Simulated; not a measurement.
# PLa, a composed functional: a self-consistent calculation at fixed positions

Program: an electronic-structure code (development build), plane waves with its own PAW datasets. The cell is a crystal's, with a point defect. It was generated, and needn't be a real material.

## Input

Lengths are in Å, energies in eV and positions fractional. Keys for the starting density, mixing and convergence are left out.

```yaml
crystal:
  lattice:
    - [0.067861, 3.070162, 2.942539]
    - [3.067439, 0.042969, 2.967431]
    - [3.121749, 3.149366, -0.011342]
  atoms:
    - { symbol: P, position: [0.039229, 0.976447, 0.015758] }
    - { symbol: La, position: [0.493176, 0.529325, 0.502391] }
kpoints:
  mp_grid: { grid: [5, 5, 5], shift: [0.0, 0.0, 0.5] }
magnetization:
  spin_polarized: false
scf:
  occupations: { method: methfessel_paxton, width: 0.0139 }
  lower_state_search: "off"
hamiltonian:
  pseudopotentials: { kind: paw }
  xc: { exchange: b88, correlation: lda }
basis:
  ecutwfc: 420
```

## Result

- Free energy: -7116.9431 eV per cell, -3558.4716 eV per atom (its zero depends on the PAW datasets)
- Energy extrapolated to zero smearing: -7116.9431 eV per cell
- Valence electrons: 16
- k-points at the start of the run: 63
- Spin: not polarised

Electrons near each atom are the smooth valence density's integral over a sphere (radii in Å: P 1.39, La 1.40). The spheres may overlap, only waves up to 11 Å⁻¹ are summed, and the values aren't ionic charges.

| Atom | Electrons |
|---|---|
| P 1 | 4.62 |
| La 2 | 8.20 |

Long-wave Fourier components of the smooth valence density, as its integral over the cell times exp(-iG·r), in electrons:

| h k l | d, Å | Re | Im |
|---|---|---|---|
| 0 0 1 | 3.558 | -2.57 | -0.19 |
| 1 1 1 | 3.540 | -2.53 | 0.29 |
| 0 1 0 | 3.478 | -2.45 | 1.32 |
| 1 0 0 | 3.439 | -2.55 | -0.84 |
| 1 0 1 | 3.086 | 6.15 | -0.61 |
| 0 1 1 | 3.059 | 6.10 | -0.70 |
| 1 1 0 | 2.961 | 5.74 | -0.73 |
| 1 1 2 | 2.217 | 2.61 | -0.53 |
| 0 1 -1 | 2.150 | 2.32 | -0.20 |
| 1 2 1 | 2.132 | 2.18 | -0.64 |
| 1 -1 0 | 2.131 | 2.21 | 0.23 |
| 2 1 1 | 2.124 | 2.19 | -0.39 |
| 1 0 -1 | 2.122 | 2.24 | 0.04 |
| 1 0 2 | 1.878 | -1.07 | -0.07 |

This state isn't known to be the ground state.
